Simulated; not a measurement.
# Mn2O4, PBE: a self-consistent calculation at fixed positions

Program: an electronic-structure code (development build), plane waves with its own PAW datasets. The cell is a known structure type with other elements put in, at an estimated volume. It was generated, and needn't be a real material.

## Input

Lengths are in Å, energies in eV and positions fractional. Keys for the starting density, mixing and convergence are left out.

```yaml
crystal:
  lattice:
    - [4.47765115, 0.0, 0.0]
    - [0.0, 4.47765115, 0.0]
    - [0.0, 0.0, 2.94339149]
  atoms:
    - { symbol: Mn, position: [0.0, 0.0, 0.0], spin: -0.18 }
    - { symbol: Mn, position: [0.5, 0.5, 0.5], spin: 0.18 }
    - { symbol: O, position: [0.304, 0.304, 0.0] }
    - { symbol: O, position: [0.696, 0.696, 0.0] }
    - { symbol: O, position: [0.804, 0.196, 0.5] }
    - { symbol: O, position: [0.196, 0.804, 0.5] }
kpoints:
  mp_grid: { grid: [4, 4, 6], shift: [0.0, 0.0, 0.0] }
magnetization:
  spin_polarized: true
scf:
  occupations: { method: fermi_dirac }
hamiltonian:
  pseudopotentials: { kind: paw }
  xc: pbe
basis:
  ecutwfc: 420
```

## Result

- Free energy: -10067.5453 eV per cell, -1677.9242 eV per atom (its zero depends on the PAW datasets)
- Valence electrons: 54
- Spin: collinear
- Total spin moment of the cell: about 0.0 μB

Electrons near each atom are the smooth valence density's integral over a sphere (radii in Å: Mn 1.40, O 0.95). The spheres may overlap, only waves up to 11 Å⁻¹ are summed, and the values aren't ionic charges. The spin moments are the program's own, from other spheres that don't overlap.

| Atom | Electrons | Spin moment, μB |
|---|---|---|
| Mn 1 | 15.51 | -2.30 |
| Mn 2 | 15.51 | 2.30 |
| O 3 | 5.68 | 0.04 |
| O 4 | 5.68 | 0.04 |
| O 5 | 5.68 | -0.04 |
| O 6 | 5.68 | -0.04 |

Long-wave Fourier components of the smooth valence density, as its integral over the cell times exp(-iG·r), in electrons:

| h k l | d, Å | Re | Im |
|---|---|---|---|
| 1 1 0 | 3.166 | 22.9 | 0.00 |
| 1 -1 0 | 3.166 | 22.9 | 0.00 |
| 0 1 1 | 2.460 | 12.8 | 0.00 |
| 0 1 -1 | 2.460 | 12.8 | 0.00 |
| 1 0 1 | 2.460 | 12.8 | 0.00 |
| 1 0 -1 | 2.460 | 12.8 | 0.00 |
| 0 2 0 | 2.239 | 5.87 | 0.00 |
| 2 0 0 | 2.239 | 5.87 | 0.00 |
| 1 1 1 | 2.156 | -11.8 | 0.00 |
| 1 1 -1 | 2.156 | -11.8 | 0.00 |
| 1 -1 1 | 2.156 | 11.8 | 0.00 |
| 1 -1 -1 | 2.156 | 11.8 | 0.00 |
| 1 2 0 | 2.002 | 7.14 | 0.00 |
| 1 -2 0 | 2.002 | -7.14 | 0.00 |

This state isn't known to be the ground state.
